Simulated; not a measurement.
# TbO4BrBi2, PBE: a self-consistent calculation at fixed positions

Program: an electronic-structure code (development build), plane waves with its own PAW datasets. The cell is strained, with displaced atoms. It was generated, and needn't be a real material.

## Input

Lengths are in Å, energies in eV and positions fractional. Keys for the starting density, mixing and convergence are left out.

```yaml
crystal:
  lattice:
    - [4.014652, -0.003949, 6.9e-05]
    - [-0.003949, 4.023303, -0.002888]
    - [0.000163, -0.006817, 9.485209]
  atoms:
    - { symbol: Tb, position: [0.008388, 0.983767, 0.013683] }
    - { symbol: O, position: [0.582261, 0.999085, 0.836363] }
    - { symbol: O, position: [0.056917, 0.485869, 0.825809] }
    - { symbol: O, position: [0.490875, 0.024008, 0.170715] }
    - { symbol: O, position: [0.029806, 0.497316, 0.148538] }
    - { symbol: Br, position: [0.003685, 0.998003, 0.486637] }
    - { symbol: Bi, position: [0.495732, 0.525573, 0.722199] }
    - { symbol: Bi, position: [0.494136, 0.509272, 0.3009] }
kpoints:
  mp_grid: { grid: [5, 5, 2], shift: [0.5, 0.0, 0.5] }
magnetization:
  spin_polarized: false
scf:
  occupations: { method: fermi_dirac }
  lower_state_search: "off"
hamiltonian:
  pseudopotentials: { kind: paw }
  xc: pbe
basis:
  ecutwfc: 420
```

## Result

- Free energy: -39788.3595 eV per cell, -4973.5449 eV per atom (its zero depends on the PAW datasets)
- Energy extrapolated to zero smearing: -39787.9733 eV per cell
- Valence electrons: 80
- k-points at the start of the run: 25
- Spin: not polarised

Electrons near each atom are the smooth valence density's integral over a sphere (radii in Å: Tb 1.40, O 0.95, Br 1.40, Bi 1.40). The spheres may overlap, only waves up to 11 Å⁻¹ are summed, and the values aren't ionic charges.

| Atom | Electrons |
|---|---|
| Tb 1 | 16.69 |
| O 2 | 5.59 |
| O 3 | 5.65 |
| O 4 | 5.58 |
| O 5 | 5.58 |
| Br 6 | 6.06 |
| Bi 7 | 12.77 |
| Bi 8 | 12.52 |

Long-wave Fourier components of the smooth valence density, as its integral over the cell times exp(-iG·r), in electrons:

| h k l | d, Å | Re | Im |
|---|---|---|---|
| 0 0 1 | 9.485 | 16.6 | -1.18 |
| 0 0 2 | 4.743 | -9.91 | 0.51 |
| 0 1 0 | 4.023 | -1.64 | 2.35 |
| 1 0 0 | 4.015 | -1.40 | -1.96 |
| 0 1 -1 | 3.706 | 14.8 | 2.46 |
| 0 1 1 | 3.702 | 12.4 | -1.95 |
| 1 0 1 | 3.697 | 12.7 | -1.65 |
| 1 0 -1 | 3.697 | 16.2 | 0.19 |
| 0 0 3 | 3.162 | 1.16 | -7.91 |
| 0 1 -2 | 3.070 | 27.7 | 2.85 |
| 0 1 2 | 3.066 | 27.6 | -2.30 |
| 1 0 2 | 3.064 | 27.2 | -4.02 |
| 1 0 -2 | 3.064 | 30.6 | 3.96 |
| 1 -1 0 | 2.845 | 12.0 | 4.31 |

This state isn't known to be the ground state.
